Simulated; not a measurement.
# TeTh, BLYP with spin-orbit coupling: a self-consistent calculation at fixed positions

Program: an electronic-structure code (development build), plane waves with its own PAW datasets. The cell is a known structure type with other elements put in, at an estimated volume. It was generated, and needn't be a real material.

## Input

Lengths are in Å, energies in eV and positions fractional. Keys for the starting density, mixing and convergence are left out.

```yaml
crystal:
  lattice:
    - [0.0, 3.11154, 3.11154]
    - [3.11154, 0.0, 3.11154]
    - [3.11154, 3.11154, 0.0]
  atoms:
    - { symbol: Te, position: [0.5, 0.5, 0.5] }
    - { symbol: Th, position: [0.0, 0.0, 0.0] }
kpoints:
  mp_grid: { grid: [5, 5, 5], shift: [0.0, 0.0, 0.0] }
magnetization:
  noncollinear: true
  spin_orbit: true
scf:
  occupations: { method: fermi_dirac, width: 0.0711 }
hamiltonian:
  pseudopotentials: { kind: paw_fr }
  xc: blyp
basis:
  ecutwfc: 420
```

## Result

- Free energy: -20341.3252 eV per cell, -10170.6626 eV per atom (its zero depends on the PAW datasets)
- Energy extrapolated to zero smearing: -20341.3051 eV per cell
- Valence electrons: 28
- k-points at the start of the run: 10
- Spin: spinor wavefunctions, with every site's spin moment under 0.01 μB

Electrons near each atom are the smooth valence density's integral over a sphere (radii in Å: Te 1.40, Th 1.40). The spheres may overlap, only waves up to 11 Å⁻¹ are summed, and the values aren't ionic charges.

| Atom | Electrons |
|---|---|
| Te 1 | 14.44 |
| Th 2 | 8.62 |

Long-wave Fourier components of the smooth valence density, as the integral over the cell of the density times exp(-iG·r), in electrons:

| h k l | d, Å | Re | Im |
|---|---|---|---|
| 0 0 1 | 3.593 | -5.61 | 0.00 |
| 0 1 0 | 3.593 | -5.61 | 0.00 |
| 1 0 0 | 3.593 | -5.61 | 0.00 |
| 1 1 1 | 3.593 | -5.61 | 0.00 |
| 0 1 1 | 3.111 | 13.8 | 0.00 |
| 1 0 1 | 3.111 | 13.8 | 0.00 |
| 1 1 0 | 3.111 | 13.8 | 0.00 |
| 0 1 -1 | 2.200 | 8.43 | 0.00 |
| 1 0 -1 | 2.200 | 8.43 | 0.00 |
| 1 1 2 | 2.200 | 8.43 | 0.00 |
| 1 -1 0 | 2.200 | 8.43 | 0.00 |
| 1 2 1 | 2.200 | 8.43 | 0.00 |
| 2 1 1 | 2.200 | 8.43 | 0.00 |
| 0 1 2 | 1.876 | -4.67 | 0.00 |

This state isn't known to be the ground state.
